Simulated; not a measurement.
# Si8Co8Lu4, PBE +U: a self-consistent calculation at fixed positions

Program: an electronic-structure code (development build), plane waves with its own PAW datasets. The cell is a known structure type with other elements put in, then strained and with its atoms displaced. It was generated, and needn't be a real material.

## Input

Lengths are in Å, energies in eV and positions fractional. Keys for the starting density, mixing and convergence are left out.

```yaml
crystal:
  lattice:
    - [1.933327, 5.807131, 4.855631]
    - [7.833422, -0.021064, -0.014906]
    - [1.96232, 1.913967, -4.841003]
  atoms:
    - { symbol: Si, position: [0.175176, 0.105246, 0.409784] }
    - { symbol: Si, position: [0.183624, 0.608308, 0.411161] }
    - { symbol: Si, position: [0.682769, 0.342735, 0.924731] }
    - { symbol: Si, position: [0.682909, 0.85462, 0.929462] }
    - { symbol: Si, position: [0.307812, 0.158653, 0.080216] }
    - { symbol: Si, position: [0.303487, 0.646378, 0.071286] }
    - { symbol: Si, position: [0.812164, 0.399003, 0.566427] }
    - { symbol: Si, position: [0.815118, 0.89383, 0.604463] }
    - { symbol: Co, position: [0.374122, 0.441385, 0.867184], spin: 3.0 }
    - { symbol: Co, position: [0.383358, 0.936, 0.864935], spin: 3.0 }
    - { symbol: Co, position: [0.86402, 0.178385, 0.366264], spin: 3.0 }
    - { symbol: Co, position: [0.870916, 0.693801, 0.367349], spin: 3.0 }
    - { symbol: Co, position: [0.118475, 0.316493, 0.627044], spin: -3.0 }
    - { symbol: Co, position: [0.121809, 0.815855, 0.614945], spin: -3.0 }
    - { symbol: Co, position: [0.625187, 0.05955, 0.12453], spin: -3.0 }
    - { symbol: Co, position: [0.627845, 0.558447, 0.121196], spin: -3.0 }
    - { symbol: Lu, position: [0.004089, 0.999705, 0.999185] }
    - { symbol: Lu, position: [0.000532, 0.49414, 0.007855] }
    - { symbol: Lu, position: [0.495161, 0.260567, 0.501566] }
    - { symbol: Lu, position: [0.51756, 0.745912, 0.496586] }
kpoints:
  mp_grid: { grid: [3, 3, 4], shift: [0.0, 0.5, 0.5] }
magnetization:
  spin_polarized: true
scf:
  occupations: { method: fermi_dirac, width: 0.0136 }
hamiltonian:
  pseudopotentials: { kind: paw }
  xc: pbe
  hubbard:
    sites: [{ species: Co, l: d, u_eff: 2.44 }]
    projectors: all-electron-ortho-atomic
basis:
  ecutwfc: 420
```

## Result

- Free energy: -105025.1937 eV per cell, -5251.2597 eV per atom (its zero depends on the PAW datasets)
- Energy extrapolated to zero smearing: -105025.1919 eV per cell
- Valence electrons: 268
- k-points at the start of the run: 18
- Spin: collinear

Electrons near each atom are the smooth valence density's integral over a sphere (radii in Å: Si 1.40, Co 1.39, Lu 1.40). The spheres may overlap, only waves up to 11 Å⁻¹ are summed, and the values aren't ionic charges. The spin moments are the program's own, from other spheres that don't overlap.

| Atom | Electrons | Spin moment, μB |
|---|---|---|
| Si 1 | 3.84 | 0.00 |
| Si 2 | 3.87 | 0.00 |
| Si 3 | 3.90 | 0.00 |
| Si 4 | 4.06 | 0.00 |
| Si 5 | 3.80 | 0.00 |
| Si 6 | 3.83 | 0.00 |
| Si 7 | 3.83 | 0.00 |
| Si 8 | 3.86 | 0.00 |
| Co 9 | 17.05 | 0.86 |
| Co 10 | 16.92 | 1.01 |
| Co 11 | 17.08 | 0.82 |
| Co 12 | 17.03 | 0.85 |
| Co 13 | 16.99 | -0.95 |
| Co 14 | 17.03 | -0.92 |
| Co 15 | 17.06 | -0.83 |
| Co 16 | 17.01 | -0.89 |
| Lu 17 | 22.96 | 0.00 |
| Lu 18 | 22.96 | 0.00 |
| Lu 19 | 22.94 | 0.00 |
| Lu 20 | 22.92 | 0.00 |

Long-wave Fourier components of the smooth valence density, as its integral over the cell times exp(-iG·r), in electrons:

| h k l | d, Å | Re | Im |
|---|---|---|---|
| 1 0 0 | 7.195 | -0.14 | 3.64 |
| 0 1 0 | 6.884 | -1.00 | 0.12 |
| 1 1 0 | 6.133 | -0.60 | 1.19 |
| 0 1 1 | 5.185 | 1.39 | -1.80 |
| 0 0 1 | 4.942 | 0.10 | -1.60 |
| 1 0 -1 | 4.843 | -33.7 | 1.54 |
| 1 -1 -1 | 4.355 | -3.63 | 1.19 |
| 1 -1 0 | 4.293 | 4.53 | 1.67 |
| 1 1 1 | 4.072 | 0.48 | -2.24 |
| 2 1 0 | 3.761 | 3.81 | -0.20 |
| 1 1 -1 | 3.658 | -1.41 | -1.78 |
| 0 2 1 | 3.636 | 63.9 | -0.73 |
| 1 2 0 | 3.626 | 65.5 | -2.06 |
| 2 0 0 | 3.597 | 65.7 | -4.83 |

This state isn't known to be the ground state.
